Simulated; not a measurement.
# Bi4Cl4Se4, r2SCAN: a self-consistent calculation at fixed positions

Program: an electronic-structure code (development build), plane waves with its own PAW datasets. The cell is a known structure type with other elements put in, then strained and with its atoms displaced. It was generated, and needn't be a real material.

## Input

Lengths are in Å, energies in eV and positions fractional. Keys for the starting density, mixing and convergence are left out.

```yaml
crystal:
  lattice:
    - [8.327568, 0.233617, 0.034196]
    - [0.113374, 3.937174, 0.002322]
    - [0.041578, 0.005818, 9.83329]
  atoms:
    - { symbol: Bi, position: [0.866723, 0.258542, 0.380205] }
    - { symbol: Bi, position: [0.611981, 0.755696, 0.87842] }
    - { symbol: Bi, position: [0.405603, 0.203845, 0.136332] }
    - { symbol: Bi, position: [0.115797, 0.728466, 0.614854] }
    - { symbol: Cl, position: [0.992562, 0.753571, 0.186092] }
    - { symbol: Cl, position: [0.486222, 0.253048, 0.672501] }
    - { symbol: Cl, position: [0.517463, 0.795261, 0.319124] }
    - { symbol: Cl, position: [0.999358, 0.175313, 0.855255] }
    - { symbol: Se, position: [0.184994, 0.218598, 0.419732] }
    - { symbol: Se, position: [0.32949, 0.71833, 0.927864] }
    - { symbol: Se, position: [0.652943, 0.262794, 0.071918] }
    - { symbol: Se, position: [0.820155, 0.840915, 0.533673] }
kpoints:
  mp_grid: { grid: [2, 5, 2], shift: [0.0, 0.5, 0.0] }
magnetization:
  spin_polarized: false
scf:
  occupations: { method: fermi_dirac }
  lower_state_search: "off"
hamiltonian:
  pseudopotentials: { kind: paw }
  xc: r2scan
basis:
  ecutwfc: 500
```

## Result

- Free energy: -75894.0285 eV per cell, -6324.5024 eV per atom (its zero depends on the PAW datasets)
- Energy extrapolated to zero smearing: -75894.0285 eV per cell
- Valence electrons: 152
- k-points at the start of the run: 12
- Spin: not polarised

Electrons near each atom are the smooth valence density's integral over a sphere (radii in Å: Bi 1.40, Cl 1.28, Se 1.40). The spheres may overlap, only waves up to 11 Å⁻¹ are summed, and the values aren't ionic charges.

| Atom | Electrons |
|---|---|
| Bi 1 | 12.93 |
| Bi 2 | 12.78 |
| Bi 3 | 13.04 |
| Bi 4 | 12.65 |
| Cl 5 | 6.18 |
| Cl 6 | 6.16 |
| Cl 7 | 6.24 |
| Cl 8 | 6.14 |
| Se 9 | 15.02 |
| Se 10 | 15.15 |
| Se 11 | 15.52 |
| Se 12 | 15.42 |

Long-wave Fourier components of the smooth valence density, as the integral over the cell of the density times exp(-iG·r), in electrons:

| h k l | d, Å | Re | Im |
|---|---|---|---|
| 0 0 1 | 9.833 | -1.38 | -6.37 |
| 1 0 0 | 8.317 | -5.59 | 1.58 |
| 1 0 1 | 6.376 | -36.3 | -1.10 |
| 1 0 -1 | 6.324 | -43.9 | -1.20 |
| 0 0 2 | 4.917 | 25.8 | 7.16 |
| 1 0 2 | 4.248 | 7.49 | 8.91 |
| 1 0 -2 | 4.217 | -1.76 | -0.31 |
| 2 0 0 | 4.159 | -3.09 | -0.87 |
| 0 1 0 | 3.932 | 10.6 | -1.37 |
| 2 0 1 | 3.842 | 18.4 | -2.55 |
| 2 0 -1 | 3.819 | 0.36 | -3.62 |
| 0 1 1 | 3.652 | -36.6 | -1.80 |
| 0 1 -1 | 3.650 | 21.7 | 2.84 |
| 1 1 0 | 3.636 | 3.83 | 6.93 |

This state isn't known to be the ground state.
